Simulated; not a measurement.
# ScAs, PBE0: a self-consistent calculation at fixed positions

Program: an electronic-structure code (development build), plane waves with its own PAW datasets. The cell is strained, with displaced atoms. It was generated, and needn't be a real material.

## Input

Lengths are in Å, energies in eV and positions fractional. Keys for the starting density, mixing and convergence are left out.

```yaml
crystal:
  lattice:
    - [0.017636, 2.788323, 2.759409]
    - [2.808333, 0.01218, 2.764864]
    - [2.77977, 2.765215, 0.040744]
  atoms:
    - { symbol: Sc, position: [0.019139, 0.02638, 0.953128] }
    - { symbol: As, position: [0.459345, 0.499706, 0.507904] }
kpoints:
  mp_grid: { grid: [3, 3, 3], shift: [0, 0, 0] }
magnetization:
  spin_polarized: false
scf:
  occupations: { method: fermi_dirac, width: 0.0435 }
hamiltonian:
  pseudopotentials: { kind: paw }
  xc: pbe0
basis:
  ecutwfc: 420
```

## Result

The hybrid ran on the mesh above. Its free energy and density were then corrected to a 6×6×6 mesh, by adding the change that a PBE run showed between the two meshes.

- Free energy: -6996.2959 eV per cell, -3498.1480 eV per atom (its zero depends on the PAW datasets)
- Valence electrons: 26
- k-points at the start of the run: 14
- Spin: not polarised

Electrons near each atom are the smooth valence density's integral over a sphere (radii in Å: Sc 1.40, As 1.40). The spheres may overlap, only waves up to 11 Å⁻¹ are summed, and the values aren't ionic charges.

| Atom | Electrons |
|---|---|
| Sc 1 | 9.46 |
| As 2 | 14.31 |

Long-wave Fourier components of the smooth valence density, as its integral over the cell times exp(-iG·r), in electrons:

| h k l | d, Å | Re | Im |
|---|---|---|---|
| 1 1 1 | 3.221 | -3.78 | -2.15 |
| 0 1 0 | 3.202 | -4.09 | -1.12 |
| 1 0 0 | 3.193 | -3.70 | -3.49 |
| 0 0 1 | 3.158 | -4.25 | 2.44 |
| 0 1 1 | 2.785 | 15.4 | 0.29 |
| 1 0 1 | 2.771 | 15.1 | 2.96 |
| 1 1 0 | 2.741 | 14.6 | 0.80 |
| 1 2 1 | 1.970 | 10.7 | 0.84 |
| 1 -1 0 | 1.968 | 10.8 | 1.94 |
| 2 1 1 | 1.961 | 10.1 | 2.68 |
| 1 1 2 | 1.960 | 10.7 | 2.27 |
| 1 0 -1 | 1.938 | 10.1 | 0.52 |
| 0 1 -1 | 1.936 | 10.3 | -1.35 |
| 1 2 2 | 1.684 | -2.69 | -0.54 |

This state isn't known to be the ground state.
